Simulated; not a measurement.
# Mn2Rh4Sn2Ga2H2Sr, r2SCAN: a self-consistent calculation at fixed positions

Program: an electronic-structure code (development build), plane waves with its own PAW datasets. The cell is a stack of two films. It was generated, and needn't be a real material.

## Input

Lengths are in Å, energies in eV and positions fractional. Keys for the starting density, mixing and convergence are left out.

```yaml
crystal:
  lattice:
    - [4.394513, 0.047401, -0.050257]
    - [2.238306, 3.806224, -0.070424]
    - [-0.142133, -0.147918, 12.633947]
  atoms:
    - { symbol: Mn, position: [0.0389, 0.535729, 0.254395] }
    - { symbol: Mn, position: [0.706651, 0.205681, 0.546383] }
    - { symbol: Rh, position: [0.032361, 0.538036, 0.036207] }
    - { symbol: Rh, position: [0.702636, 0.21989, 0.334381] }
    - { symbol: Rh, position: [0.393221, 0.847999, 0.181199] }
    - { symbol: Rh, position: [0.053505, 0.540616, 0.47305] }
    - { symbol: Sn, position: [0.722908, 0.205285, 0.108258] }
    - { symbol: Sn, position: [0.368889, 0.870463, 0.402529] }
    - { symbol: Ga, position: [0.271225, 0.648683, 0.679827] }
    - { symbol: Ga, position: [0.611671, 0.989935, 0.703888] }
    - { symbol: H, position: [0.284634, 0.656437, 0.921954] }
    - { symbol: H, position: [0.603903, 0.007213, 0.832462] }
    - { symbol: Sr, position: [0.951813, 0.30967, 0.87583] }
kpoints:
  mp_grid: { grid: [5, 5, 2], shift: [0.0, 0.0, 0.0] }
magnetization:
  spin_polarized: false
scf:
  occupations: { method: fermi_dirac }
  lower_state_search: "off"
hamiltonian:
  pseudopotentials: { kind: paw }
  xc: r2scan
basis:
  ecutwfc: 500
```

## Result

- Free energy: -56711.5675 eV per cell, -4362.4283 eV per atom (its zero depends on the PAW datasets)
- Energy extrapolated to zero smearing: -56711.2692 eV per cell
- Valence electrons: 164
- k-points at the start of the run: 26
- Spin: not polarised

Electrons near each atom are the smooth valence density's integral over a sphere (radii in Å: Mn 1.40, Rh 1.40, Sn 1.40, Ga 1.40, H 0.66, Sr 1.40). The spheres may overlap, only waves up to 11 Å⁻¹ are summed, and the values aren't ionic charges.

| Atom | Electrons |
|---|---|
| Mn 1 | 14.38 |
| Mn 2 | 14.43 |
| Rh 3 | 16.45 |
| Rh 4 | 16.36 |
| Rh 5 | 16.31 |
| Rh 6 | 16.31 |
| Sn 7 | 12.46 |
| Sn 8 | 12.48 |
| Ga 9 | 12.14 |
| Ga 10 | 12.39 |
| H 11 | 0.61 |
| H 12 | 0.69 |
| Sr 13 | 8.31 |

Long-wave Fourier components of the smooth valence density, as its integral over the cell times exp(-iG·r), in electrons:

| h k l | d, Å | Re | Im |
|---|---|---|---|
| 0 0 1 | 12.629 | -17.5 | -30.9 |
| 0 0 2 | 6.314 | -2.04 | -13.1 |
| 0 0 3 | 4.210 | 3.68 | -13.0 |
| 1 1 0 | 3.834 | -0.72 | 17.8 |
| 0 1 0 | 3.781 | -11.4 | -2.82 |
| 1 0 0 | 3.764 | 6.33 | 6.28 |
| 1 1 -1 | 3.701 | -0.55 | -13.5 |
| 0 1 -1 | 3.646 | -5.36 | -5.00 |
| 1 1 1 | 3.637 | -20.4 | -10.6 |
| 1 0 -1 | 3.615 | 11.5 | 3.39 |
| 1 0 1 | 3.600 | 10.3 | -7.73 |
| 0 1 1 | 3.599 | -6.48 | 7.56 |
| 1 1 -2 | 3.324 | -15.4 | 10.8 |
| 0 1 -2 | 3.278 | -22.8 | -7.93 |

This state isn't known to be the ground state.
